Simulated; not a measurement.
# RbO2H4, PBE: a self-consistent calculation at fixed positions

Program: an electronic-structure code (development build), plane waves with its own PAW datasets. The system is an isolated atom, molecule or cluster in a periodic box.

## Input

Lengths are in Å, energies in eV and positions fractional. Keys for the starting density, mixing and convergence are left out.

```yaml
crystal:
  lattice:
    - [13.30271, 0.0, 0.0]
    - [0.0, 12.529758, 0.0]
    - [0.0, 0.0, 11.652005]
  atoms:
    - { symbol: Rb, position: [0.497174536, 0.497701103, 0.499942396] }
    - { symbol: O, position: [0.352670222, 0.607243054, 0.370861433] }
    - { symbol: H, position: [0.355121956, 0.685803757, 0.354755599] }
    - { symbol: H, position: [0.295939912, 0.5821786, 0.337864848] }
    - { symbol: O, position: [0.640245743, 0.386937926, 0.62738018] }
    - { symbol: H, position: [0.704060088, 0.418068771, 0.662135152] }
    - { symbol: H, position: [0.647333194, 0.314196243, 0.645580569] }
kpoints:
  mp_grid: { grid: [1, 1, 1], shift: [0.0, 0.0, 0.0] }
magnetization:
  spin_polarized: false
scf:
  occupations: { method: fermi_dirac }
  lower_state_search: "off"
hamiltonian:
  pseudopotentials: { kind: paw }
  xc: pbe
total_charge: 1
basis:
  ecutwfc: 420
```

## Result

- Free energy: -4463.5181 eV per cell, -637.6454 eV per atom (its zero depends on the PAW datasets)
- Energy extrapolated to zero smearing: -4463.5181 eV per cell
- Valence electrons: 24
- k-points at the start of the run: 1
- Spin: not polarised

Electrons near each atom are the smooth valence density's integral over a sphere (radii in Å: Rb 1.40, O 0.95, H 0.66). The spheres may overlap, only waves up to 11 Å⁻¹ are summed, and the values aren't ionic charges.

| Atom | Electrons |
|---|---|
| Rb 1 | 7.43 |
| O 2 | 6.01 |
| H 3 | 0.95 |
| H 4 | 1.23 |
| O 5 | 5.96 |
| H 6 | 0.92 |
| H 7 | 1.12 |

Long-wave Fourier components of the smooth valence density, as its integral over the cell times exp(-iG·r), in electrons:

| h k l | d, Å | Re | Im |
|---|---|---|---|
| 1 0 0 | 13.303 | -17.1 | -0.31 |
| 0 1 0 | 12.530 | -19.4 | -0.29 |
| 0 0 1 | 11.652 | -18.2 | -0.05 |
| 1 1 0 | 9.121 | 22.2 | 0.73 |
| 1 -1 0 | 9.121 | 6.36 | 0.03 |
| 1 0 1 | 8.765 | 4.61 | 0.09 |
| 1 0 -1 | 8.765 | 22.5 | 0.33 |
| 0 1 1 | 8.533 | 22.3 | 0.40 |
| 0 1 -1 | 8.533 | 7.85 | 0.11 |
| 1 1 1 | 7.182 | -14.5 | -0.53 |
| 1 1 -1 | 7.182 | -19.2 | -0.58 |
| 1 -1 1 | 7.182 | 4.31 | 0.04 |
| 1 -1 -1 | 7.182 | -17.3 | -0.01 |
| 2 0 0 | 6.651 | 2.90 | 0.14 |

This state isn't known to be the ground state.
